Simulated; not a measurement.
# Ge4Er4, r2SCAN: a self-consistent calculation at fixed positions

Program: an electronic-structure code (development build), plane waves with its own PAW datasets. The cell is a known structure type with other elements put in, at an estimated volume. It was generated, and needn't be a real material.

## Input

Lengths are in Å, energies in eV and positions fractional. Keys for the starting density, mixing and convergence are left out.

```yaml
crystal:
  lattice:
    - [4.49057734, 0.0, 0.0]
    - [0.0, 10.90270357, 0.0]
    - [0.0, 0.0, 3.81176926]
  atoms:
    - { symbol: Ge, position: [0.106, 0.121, 0.25] }
    - { symbol: Ge, position: [0.894, 0.879, 0.75] }
    - { symbol: Ge, position: [0.606, 0.379, 0.75] }
    - { symbol: Ge, position: [0.394, 0.621, 0.25] }
    - { symbol: Er, position: [0.503, 0.852, 0.25] }
    - { symbol: Er, position: [0.497, 0.148, 0.75] }
    - { symbol: Er, position: [0.003, 0.648, 0.75] }
    - { symbol: Er, position: [0.997, 0.352, 0.25] }
kpoints:
  mp_grid: { grid: [4, 2, 5], shift: [0.5, 0.0, 0.0] }
magnetization:
  spin_polarized: true
scf:
  occupations: { method: fermi_dirac, width: 0.0758 }
hamiltonian:
  pseudopotentials: { kind: paw }
  xc: r2scan
basis:
  ecutwfc: 500
```

## Result

- Free energy: -65611.7966 eV per cell, -8201.4746 eV per atom (its zero depends on the PAW datasets)
- Energy extrapolated to zero smearing: -65611.7471 eV per cell
- Valence electrons: 144
- k-points at the start of the run: 12
- Spin: collinear
- Total spin moment of the cell: about 11.7 μB

Electrons near each atom are the smooth valence density's integral over a sphere (radii in Å: Ge 1.40, Er 1.40). The spheres may overlap, only waves up to 11 Å⁻¹ are summed, and the values aren't ionic charges. The spin moments are the program's own, from other spheres that don't overlap.

| Atom | Electrons | Spin moment, μB |
|---|---|---|
| Ge 1 | 13.14 | -0.02 |
| Ge 2 | 13.14 | -0.02 |
| Ge 3 | 13.14 | -0.02 |
| Ge 4 | 13.14 | -0.02 |
| Er 5 | 20.00 | 2.93 |
| Er 6 | 20.00 | 2.93 |
| Er 7 | 20.00 | 2.93 |
| Er 8 | 20.00 | 2.93 |

Long-wave Fourier components of the smooth valence density, as the integral over the cell of the density times exp(-iG·r), in electrons:

| h k l | d, Å | Re | Im |
|---|---|---|---|
| 0 2 0 | 5.451 | -19.2 | 0.00 |
| 1 1 0 | 4.152 | -15.0 | 0.00 |
| 1 -1 0 | 4.152 | -15.0 | 0.00 |
| 1 2 0 | 3.466 | -27.2 | 0.00 |
| 1 -2 0 | 3.466 | 27.2 | 0.00 |
| 0 2 1 | 3.124 | 16.7 | 0.00 |
| 0 2 -1 | 3.124 | -16.7 | 0.00 |
| 1 0 1 | 2.906 | -22.6 | 0.00 |
| 1 0 -1 | 2.906 | 22.6 | 0.00 |
| 1 3 0 | 2.825 | 32.4 | 0.00 |
| 1 -3 0 | 2.825 | 32.4 | 0.00 |
| 1 1 1 | 2.808 | -64.1 | 0.00 |
| 1 1 -1 | 2.808 | 64.1 | 0.00 |
| 1 -1 1 | 2.808 | 64.1 | 0.00 |

This state isn't known to be the ground state. An open f shell has many self-consistent states, and a run often ends in a higher one.
